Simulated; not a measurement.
# Ti3In3Ce3, r2SCAN: a self-consistent calculation at fixed positions

Program: an electronic-structure code (development build), plane waves with its own PAW datasets. The cell is a known structure type with other elements put in, at an estimated volume. It was generated, and needn't be a real material.

## Input

Lengths are in Å, energies in eV and positions fractional. Keys for the starting density, mixing and convergence are left out.

```yaml
crystal:
  lattice:
    - [7.56657812, 0.0, 0.0]
    - [-3.78328956, 6.55285095, 0.0]
    - [0.0, 0.0, 3.9719991]
  atoms:
    - { symbol: Ti, position: [0.3333, 0.6667, 0.0] }
    - { symbol: Ti, position: [0.6667, 0.3333, 0.0] }
    - { symbol: Ti, position: [0.0, 0.0, 0.5] }
    - { symbol: In, position: [0.245, 0.0, 0.0] }
    - { symbol: In, position: [0.755, 0.755, 0.0] }
    - { symbol: In, position: [0.0, 0.245, 0.0] }
    - { symbol: Ce, position: [0.585, 0.0, 0.5] }
    - { symbol: Ce, position: [0.415, 0.415, 0.5] }
    - { symbol: Ce, position: [0.0, 0.585, 0.5] }
kpoints:
  mp_grid: { grid: [3, 3, 5], shift: [0.0, 0.0, 0.5] }
magnetization:
  spin_polarized: true
scf:
  occupations: { method: fermi_dirac }
hamiltonian:
  pseudopotentials: { kind: paw }
  xc: r2scan
basis:
  ecutwfc: 500
```

## Result

- Free energy: -44117.4579 eV per cell, -4901.9398 eV per atom (its zero depends on the PAW datasets)
- Energy extrapolated to zero smearing: -44117.2093 eV per cell
- Valence electrons: 111
- k-points at the start of the run: 23 (the crystal's symmetry wasn't imposed)
- Spin: collinear
- Total spin moment of the cell: about 8.9 μB

Electrons near each atom are the smooth valence density's integral over a sphere (radii in Å: Ti 1.40, In 1.40, Ce 1.40). The spheres may overlap, only waves up to 11 Å⁻¹ are summed, and the values aren't ionic charges. The spin moments are the program's own, from other spheres that don't overlap.

| Atom | Electrons | Spin moment, μB |
|---|---|---|
| Ti 1 | 10.95 | 1.36 |
| Ti 2 | 10.95 | 1.36 |
| Ti 3 | 11.07 | 1.28 |
| In 4 | 11.76 | 0.00 |
| In 5 | 11.76 | 0.00 |
| In 6 | 11.76 | 0.00 |
| Ce 7 | 9.48 | 0.96 |
| Ce 8 | 9.48 | 0.96 |
| Ce 9 | 9.48 | 0.96 |

Long-wave Fourier components of the smooth valence density, as its integral over the cell times exp(-iG·r), in electrons:

| h k l | d, Å | Re | Im |
|---|---|---|---|
| 0 1 0 | 6.553 | 5.19 | 0.00 |
| 1 -1 0 | 6.553 | 5.18 | 0.00 |
| 1 0 0 | 6.553 | 5.19 | 0.00 |
| 0 0 1 | 3.972 | 16.6 | 0.00 |
| 1 -2 0 | 3.783 | 9.38 | -5.60 |
| 1 1 0 | 3.783 | 9.38 | -5.60 |
| 2 -1 0 | 3.783 | 9.38 | 5.60 |
| 0 1 1 | 3.397 | -3.10 | 0.00 |
| 0 1 -1 | 3.397 | -3.10 | 0.00 |
| 1 -1 1 | 3.397 | -3.11 | 0.00 |
| 1 -1 -1 | 3.397 | -3.11 | 0.00 |
| 1 0 1 | 3.397 | -3.10 | 0.00 |
| 1 0 -1 | 3.397 | -3.10 | 0.00 |
| 0 2 0 | 3.276 | 2.04 | 0.00 |

This state isn't known to be the ground state. An open f shell has many self-consistent states, and a run often ends in a higher one.
